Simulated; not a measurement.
# Mn2O4, PBE +U: a self-consistent calculation at fixed positions

Program: an electronic-structure code (development build), plane waves with its own PAW datasets. The cell is a known structure type with other elements put in, at an estimated volume. It was generated, and needn't be a real material.

## Input

Lengths are in Å, energies in eV and positions fractional. Keys for the starting density, mixing and convergence are left out.

```yaml
crystal:
  lattice:
    - [4.52045205, 0.0, 0.0]
    - [0.0, 4.52045205, 0.0]
    - [0.0, 0.0, 2.97152674]
  atoms:
    - { symbol: Mn, position: [0.0, 0.0, 0.0], spin: 3.0 }
    - { symbol: Mn, position: [0.5, 0.5, 0.5], spin: -3.0 }
    - { symbol: O, position: [0.304, 0.304, 0.0] }
    - { symbol: O, position: [0.696, 0.696, 0.0] }
    - { symbol: O, position: [0.804, 0.196, 0.5] }
    - { symbol: O, position: [0.196, 0.804, 0.5] }
kpoints:
  mp_grid: { grid: [4, 4, 6], shift: [0.5, 0.5, 0.0] }
magnetization:
  spin_polarized: true
scf:
  occupations: { method: fermi_dirac }
hamiltonian:
  pseudopotentials: { kind: paw }
  xc: pbe
  hubbard:
    projectors: all-electron-ortho-atomic
    sites: [{ species: Mn, l: d, u_eff: 1.66 }]
basis:
  ecutwfc: 420
```

## Result

- Free energy: -10065.0715 eV per cell, -1677.5119 eV per atom (its zero depends on the PAW datasets)
- Energy extrapolated to zero smearing: -10065.0634 eV per cell
- Valence electrons: 54
- k-points at the start of the run: 24
- Spin: collinear
- Total spin moment of the cell: about 0.0 μB

Electrons near each atom are the smooth valence density's integral over a sphere (radii in Å: Mn 1.40, O 0.95). The spheres may overlap, only waves up to 11 Å⁻¹ are summed, and the values aren't ionic charges. The spin moments are the program's own, from other spheres that don't overlap.

| Atom | Electrons | Spin moment, μB |
|---|---|---|
| Mn 1 | 15.30 | 2.52 |
| Mn 2 | 15.30 | -2.52 |
| O 3 | 5.66 | -0.02 |
| O 4 | 5.66 | -0.02 |
| O 5 | 5.66 | 0.02 |
| O 6 | 5.66 | 0.02 |

Long-wave Fourier components of the smooth valence density, as its integral over the cell times exp(-iG·r), in electrons:

| h k l | d, Å | Re | Im |
|---|---|---|---|
| 1 1 0 | 3.196 | 23.0 | 0.00 |
| 1 -1 0 | 3.196 | 23.0 | 0.00 |
| 0 1 1 | 2.483 | 12.8 | 0.00 |
| 0 1 -1 | 2.483 | 12.8 | 0.00 |
| 1 0 1 | 2.483 | 12.8 | 0.00 |
| 1 0 -1 | 2.483 | 12.8 | 0.00 |
| 0 2 0 | 2.260 | 5.88 | 0.00 |
| 2 0 0 | 2.260 | 5.88 | 0.00 |
| 1 1 1 | 2.176 | -11.9 | 0.00 |
| 1 1 -1 | 2.176 | -11.9 | 0.00 |
| 1 -1 1 | 2.176 | 11.9 | 0.00 |
| 1 -1 -1 | 2.176 | 11.9 | 0.00 |
| 1 2 0 | 2.022 | 7.24 | 0.00 |
| 1 -2 0 | 2.022 | -7.24 | 0.00 |

This state isn't known to be the ground state.
